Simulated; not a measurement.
# Nb3Pt3, PBE: a self-consistent calculation at fixed positions

Program: an electronic-structure code (development build), plane waves with its own PAW datasets. The cell is a known structure type with other elements put in, at an estimated volume. It was generated, and needn't be a real material.

## Input

Lengths are in Å, energies in eV and positions fractional. Keys for the starting density, mixing and convergence are left out.

```yaml
crystal:
  lattice:
    - [4.623005, 0.0, 0.0]
    - [0.0, 4.623005, 0.0]
    - [0.0, 0.0, 4.623005]
  atoms:
    - { symbol: Nb, position: [0.5, 0.5, 0.0] }
    - { symbol: Nb, position: [0.0, 0.5, 0.5] }
    - { symbol: Nb, position: [0.5, 0.0, 0.5] }
    - { symbol: Pt, position: [0.5, 0.0, 0.0] }
    - { symbol: Pt, position: [0.0, 0.5, 0.0] }
    - { symbol: Pt, position: [0.0, 0.0, 0.5] }
kpoints:
  mp_grid: { grid: [4, 4, 4], shift: [0.5, 0.5, 0.5] }
magnetization:
  spin_polarized: false
scf:
  occupations: { method: fermi_dirac }
  lower_state_search: "off"
hamiltonian:
  pseudopotentials: { kind: paw }
  xc: pbe
basis:
  ecutwfc: 420
```

## Result

- Free energy: -51215.4477 eV per cell, -8535.9080 eV per atom (its zero depends on the PAW datasets)
- Energy extrapolated to zero smearing: -51215.3655 eV per cell
- Valence electrons: 93
- k-points at the start of the run: 4
- Spin: not polarised

Electrons near each atom are the smooth valence density's integral over a sphere (radii in Å: Nb 1.40, Pt 1.40). The spheres may overlap, only waves up to 11 Å⁻¹ are summed, and the values aren't ionic charges.

| Atom | Electrons |
|---|---|
| Nb 1 | 12.32 |
| Nb 2 | 12.32 |
| Nb 3 | 12.32 |
| Pt 4 | 17.83 |
| Pt 5 | 17.83 |
| Pt 6 | 17.83 |

Long-wave Fourier components of the smooth valence density, as the integral over the cell of the density times exp(-iG·r), in electrons:

| h k l | d, Å | Re | Im |
|---|---|---|---|
| 0 0 1 | 4.623 | 4.79 | 0.00 |
| 0 1 0 | 4.623 | 4.79 | 0.00 |
| 1 0 0 | 4.623 | 4.79 | 0.00 |
| 0 1 1 | 3.269 | -19.0 | 0.00 |
| 0 1 -1 | 3.269 | -19.0 | 0.00 |
| 1 0 1 | 3.269 | -19.0 | 0.00 |
| 1 0 -1 | 3.269 | -19.0 | 0.00 |
| 1 1 0 | 3.269 | -19.0 | 0.00 |
| 1 -1 0 | 3.269 | -19.0 | 0.00 |
| 1 1 1 | 2.669 | -11.1 | 0.00 |
| 1 1 -1 | 2.669 | -11.1 | 0.00 |
| 1 -1 1 | 2.669 | -11.1 | 0.00 |
| 1 -1 -1 | 2.669 | -11.1 | 0.00 |
| 0 0 2 | 2.312 | 38.5 | 0.00 |

This state isn't known to be the ground state.
